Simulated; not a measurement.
# Se4AuGa2, PBE: a self-consistent calculation at fixed positions

Program: an electronic-structure code (development build), plane waves with its own PAW datasets. The cell is a known structure type with other elements put in, at an estimated volume. It was generated, and needn't be a real material.

## Input

Lengths are in Å, energies in eV and positions fractional. Keys for the starting density, mixing and convergence are left out.

```yaml
crystal:
  lattice:
    - [0.0, 5.594655, 0.0]
    - [5.594655, 0.0, 0.0]
    - [2.797327, 2.797327, -5.726659]
  atoms:
    - { symbol: Se, position: [0.367, 0.407, 0.726] }
    - { symbol: Se, position: [0.593, 0.093, 0.274] }
    - { symbol: Se, position: [0.907, 0.867, 0.726] }
    - { symbol: Se, position: [0.133, 0.633, 0.274] }
    - { symbol: Au, position: [0.0, 0.0, 0.0] }
    - { symbol: Ga, position: [0.75, 0.25, 0.5] }
    - { symbol: Ga, position: [0.5, 0.5, 0.0] }
kpoints:
  mp_grid: { grid: [4, 4, 3], shift: [0.0, 0.0, 0.0] }
magnetization:
  spin_polarized: false
scf:
  occupations: { method: gaussian, width: 0.0143 }
  lower_state_search: "off"
hamiltonian:
  pseudopotentials: { kind: paw }
  xc: pbe
basis:
  ecutwfc: 420
```

## Result

- Free energy: -42594.0915 eV per cell, -6084.8702 eV per atom (its zero depends on the PAW datasets)
- Energy extrapolated to zero smearing: -42594.0913 eV per cell
- Valence electrons: 109
- k-points at the start of the run: 26
- Spin: not polarised

Electrons near each atom are the smooth valence density's integral over a sphere (radii in Å: Se 1.40, Au 1.40, Ga 1.40). The spheres may overlap, only waves up to 11 Å⁻¹ are summed, and the values aren't ionic charges.

| Atom | Electrons |
|---|---|
| Se 1 | 15.00 |
| Se 2 | 15.00 |
| Se 3 | 15.00 |
| Se 4 | 15.00 |
| Au 5 | 17.89 |
| Ga 6 | 11.99 |
| Ga 7 | 11.92 |

Long-wave Fourier components of the smooth valence density, as its integral over the cell times exp(-iG·r), in electrons:

| h k l | d, Å | Re | Im |
|---|---|---|---|
| 0 0 1 | 5.727 | 7.91 | -0.01 |
| 0 1 0 | 5.027 | 4.71 | -5.82 |
| 0 1 1 | 5.027 | 4.72 | 5.82 |
| 1 0 0 | 5.027 | 4.71 | 5.82 |
| 1 0 1 | 5.027 | 4.71 | -5.82 |
| 1 -1 0 | 3.956 | 13.3 | 0.00 |
| 1 1 1 | 3.956 | 13.3 | 0.00 |
| 1 -1 -1 | 3.255 | 31.5 | -44.4 |
| 1 -1 1 | 3.255 | 31.5 | 44.4 |
| 1 1 0 | 3.255 | 31.5 | 44.4 |
| 1 1 2 | 3.255 | 31.5 | -44.4 |
| 0 1 2 | 3.154 | 2.99 | -12.1 |
| 1 0 2 | 3.154 | 2.99 | 12.1 |
| 1 0 -1 | 3.154 | 2.99 | -12.1 |

This state isn't known to be the ground state.
